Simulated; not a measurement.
# La4S4O4, r2SCAN: a self-consistent calculation at fixed positions

Program: an electronic-structure code (development build), plane waves with its own PAW datasets. The cell is strained, with displaced atoms. It was generated, and needn't be a real material.

## Input

Lengths are in Å, energies in eV and positions fractional. Keys for the starting density, mixing and convergence are left out.

```yaml
crystal:
  lattice:
    - [0.007762, 6.028629, 0.128212]
    - [6.585842, -3.005684, -0.070202]
    - [0.005478, -0.128104, -6.05009]
  atoms:
    - { symbol: La, position: [0.333583, 0.682864, 0.009732] }
    - { symbol: La, position: [0.156154, 0.322025, 0.487729] }
    - { symbol: La, position: [0.661156, 0.325064, 0.010378] }
    - { symbol: La, position: [0.852413, 0.675179, 0.513679] }
    - { symbol: S, position: [0.354544, 0.962557, 0.6224] }
    - { symbol: S, position: [0.122418, 0.008713, 0.118165] }
    - { symbol: S, position: [0.628261, 0.998434, 0.369381] }
    - { symbol: S, position: [0.894032, 0.991552, 0.881992] }
    - { symbol: O, position: [0.478384, 0.48891, 0.751633] }
    - { symbol: O, position: [0.015578, 0.50966, 0.207521] }
    - { symbol: O, position: [0.515138, 0.507001, 0.233767] }
    - { symbol: O, position: [0.992467, 0.471111, 0.738345] }
kpoints:
  mp_grid: { grid: [4, 3, 3], shift: [0.0, 0.5, 0.0] }
magnetization:
  spin_polarized: false
scf:
  occupations: { method: fermi_dirac, width: 0.0226 }
  lower_state_search: "off"
hamiltonian:
  pseudopotentials: { kind: paw }
  xc: r2scan
basis:
  ecutwfc: 500
```

## Result

- Free energy: -30979.3709 eV per cell, -2581.6142 eV per atom (its zero depends on the PAW datasets)
- Energy extrapolated to zero smearing: -30979.3709 eV per cell
- Valence electrons: 92
- k-points at the start of the run: 19
- Spin: not polarised

Electrons near each atom are the smooth valence density's integral over a sphere (radii in Å: La 1.40, S 1.32, O 0.95). The spheres may overlap, only waves up to 11 Å⁻¹ are summed, and the values aren't ionic charges.

| Atom | Electrons |
|---|---|
| La 1 | 8.26 |
| La 2 | 8.17 |
| La 3 | 8.23 |
| La 4 | 8.14 |
| S 5 | 5.33 |
| S 6 | 5.68 |
| S 7 | 5.32 |
| S 8 | 5.66 |
| O 9 | 5.67 |
| O 10 | 5.76 |
| O 11 | 5.70 |
| O 12 | 5.70 |

Long-wave Fourier components of the smooth valence density, as the integral over the cell of the density times exp(-iG·r), in electrons:

| h k l | d, Å | Re | Im |
|---|---|---|---|
| 0 1 0 | 6.590 | -17.8 | 0.50 |
| 0 0 1 | 6.046 | 2.19 | -0.87 |
| 1 0 0 | 5.485 | 1.91 | -1.62 |
| 1 -1 0 | 5.474 | -0.56 | 0.57 |
| 0 1 1 | 4.459 | -1.09 | -0.41 |
| 0 1 -1 | 4.451 | -1.14 | -0.28 |
| 1 0 -1 | 4.141 | -5.57 | -1.10 |
| 1 -1 -1 | 4.140 | -4.59 | -0.79 |
| 1 0 1 | 3.988 | -4.59 | 1.15 |
| 1 -1 1 | 3.981 | -4.13 | -0.19 |
| 1 1 0 | 3.554 | 1.29 | -0.86 |
| 1 -2 0 | 3.545 | -0.11 | 0.47 |
| 0 2 0 | 3.295 | 19.2 | 3.02 |
| 1 1 -1 | 3.096 | 20.6 | 0.19 |

This state isn't known to be the ground state.
